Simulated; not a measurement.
# IrLi2Sn8, a composed functional: a self-consistent calculation at fixed positions

Program: an electronic-structure code (development build), plane waves with its own PAW datasets. The cell is a crystal's, with a point defect. It was generated, and needn't be a real material.

## Input

Lengths are in Å, energies in eV and positions fractional. Keys for the starting density, mixing and convergence are left out.

```yaml
crystal:
  lattice:
    - [0.047603, 6.243738, -0.046139]
    - [6.783544, 0.047603, -0.035104]
    - [3.445788, 3.185383, -5.600795]
  atoms:
    - { symbol: Ir, position: [0.76067, 0.740893, 0.491561] }
    - { symbol: Li, position: [0.971852, 0.982068, 0.036644] }
    - { symbol: Li, position: [0.509101, 0.508662, 0.979989] }
    - { symbol: Sn, position: [0.689649, 0.525874, 0.27701] }
    - { symbol: Sn, position: [0.541999, 0.040201, 0.248121] }
    - { symbol: Sn, position: [0.005686, 0.186437, 0.284175] }
    - { symbol: Sn, position: [0.22858, 0.722244, 0.274799] }
    - { symbol: Sn, position: [0.786512, 0.272935, 0.736205] }
    - { symbol: Sn, position: [0.965634, 0.774881, 0.739133] }
    - { symbol: Sn, position: [0.477136, 0.979415, 0.747301] }
    - { symbol: Sn, position: [0.286447, 0.504356, 0.708223] }
kpoints:
  mp_grid: { grid: [4, 3, 3], shift: [0.0, 0.5, 0.0] }
magnetization:
  spin_polarized: false
scf:
  occupations: { method: fermi_dirac }
  lower_state_search: "off"
hamiltonian:
  pseudopotentials: { kind: paw }
  xc: { exchange: { rpbe: 0.88, pbe: 0.12 }, correlation: pbesol }
basis:
  ecutwfc: 420
```

## Result

- Free energy: -60702.9356 eV per cell, -5518.4487 eV per atom (its zero depends on the PAW datasets)
- Energy extrapolated to zero smearing: -60702.8622 eV per cell
- Valence electrons: 135
- k-points at the start of the run: 19
- Spin: not polarised

Electrons near each atom are the smooth valence density's integral over a sphere (radii in Å: Ir 1.40, Li 1.40, Sn 1.40). The spheres may overlap, only waves up to 11 Å⁻¹ are summed, and the values aren't ionic charges.

| Atom | Electrons |
|---|---|
| Ir 1 | 16.15 |
| Li 2 | 3.03 |
| Li 3 | 2.89 |
| Sn 4 | 12.31 |
| Sn 5 | 12.37 |
| Sn 6 | 12.29 |
| Sn 7 | 12.39 |
| Sn 8 | 12.33 |
| Sn 9 | 12.38 |
| Sn 10 | 12.30 |
| Sn 11 | 12.38 |

Long-wave Fourier components of the smooth valence density, as its integral over the cell times exp(-iG·r), in electrons:

| h k l | d, Å | Re | Im |
|---|---|---|---|
| 0 1 1 | 5.817 | 3.90 | -16.7 |
| 0 1 0 | 5.764 | 1.54 | 16.5 |
| 0 0 1 | 5.559 | -20.7 | -0.92 |
| 1 0 1 | 5.477 | -1.70 | -10.2 |
| 1 0 0 | 5.410 | -1.54 | 17.5 |
| 1 1 1 | 4.627 | -11.8 | -4.00 |
| 1 -1 0 | 4.561 | -8.83 | 0.83 |
| 1 1 2 | 3.588 | -2.90 | -0.51 |
| 1 -1 1 | 3.532 | -7.53 | -4.99 |
| 1 1 0 | 3.526 | -0.06 | 2.48 |
| 1 -1 -1 | 3.520 | -7.50 | 3.46 |
| 0 2 1 | 3.391 | -8.40 | 2.32 |
| 0 1 2 | 3.267 | -5.00 | 10.1 |
| 0 1 -1 | 3.238 | 4.64 | -8.04 |

This state isn't known to be the ground state.
